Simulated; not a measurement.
# Y4Cd2Sn2, PBE: a self-consistent calculation at fixed positions

Program: an electronic-structure code (development build), plane waves with its own PAW datasets. The cell is a known structure type with other elements put in, then strained and with its atoms displaced. It was generated, and needn't be a real material.

## Input

Lengths are in Å, energies in eV and positions fractional. Keys for the starting density, mixing and convergence are left out.

```yaml
crystal:
  lattice:
    - [5.143649, -0.004016, -0.019466]
    - [-2.575302, 4.479918, -0.05327]
    - [-0.039444, -0.14741, 10.570455]
  atoms:
    - { symbol: "Y", position: [0.365839, 0.67507, 0.422338] }
    - { symbol: "Y", position: [0.648469, 0.32443, 0.87177] }
    - { symbol: "Y", position: [0.364737, 0.619797, 0.12152] }
    - { symbol: "Y", position: [0.689084, 0.381817, 0.566212] }
    - { symbol: Cd, position: [0.037395, 0.971635, 0.239538] }
    - { symbol: Cd, position: [0.002326, 0.008911, 0.74493] }
    - { symbol: Sn, position: [0.319267, 0.609916, 0.756748] }
    - { symbol: Sn, position: [0.648488, 0.329452, 0.261455] }
kpoints:
  mp_grid: { grid: [4, 4, 2], shift: [0.5, 0.5, 0.0] }
magnetization:
  spin_polarized: false
scf:
  occupations: { method: fermi_dirac }
  lower_state_search: "off"
hamiltonian:
  pseudopotentials: { kind: paw }
  xc: pbe
basis:
  ecutwfc: 420
```

## Result

- Free energy: -43951.9938 eV per cell, -5493.9992 eV per atom (its zero depends on the PAW datasets)
- Energy extrapolated to zero smearing: -43951.8644 eV per cell
- Valence electrons: 112
- k-points at the start of the run: 16
- Spin: not polarised

Electrons near each atom are the smooth valence density's integral over a sphere (radii in Å: Y 1.40, Cd 1.40, Sn 1.40). The spheres may overlap, only waves up to 11 Å⁻¹ are summed, and the values aren't ionic charges.

| Atom | Electrons |
|---|---|
| Y 1 | 8.88 |
| Y 2 | 8.84 |
| Y 3 | 8.85 |
| Y 4 | 8.89 |
| Cd 5 | 18.80 |
| Cd 6 | 18.79 |
| Sn 7 | 12.31 |
| Sn 8 | 12.33 |

Long-wave Fourier components of the smooth valence density, as its integral over the cell times exp(-iG·r), in electrons:

| h k l | d, Å | Re | Im |
|---|---|---|---|
| 0 0 1 | 10.567 | -3.68 | -0.31 |
| 0 0 2 | 5.284 | -47.2 | -0.05 |
| 0 1 0 | 4.477 | 1.62 | -0.53 |
| 1 -1 0 | 4.463 | 15.6 | -4.55 |
| 1 0 0 | 4.457 | 4.56 | -3.42 |
| 0 1 -1 | 4.164 | 1.25 | 1.18 |
| 1 0 -1 | 4.137 | -0.08 | -6.08 |
| 1 -1 1 | 4.122 | -8.18 | 2.74 |
| 1 -1 -1 | 4.101 | 13.9 | 0.46 |
| 0 1 1 | 4.081 | 3.17 | -3.00 |
| 1 0 1 | 4.077 | 2.26 | 1.11 |
| 0 0 3 | 3.522 | -12.0 | -1.20 |
| 0 1 -2 | 3.464 | -25.0 | 2.42 |
| 1 0 -2 | 3.442 | -20.8 | 10.6 |

This state isn't known to be the ground state.
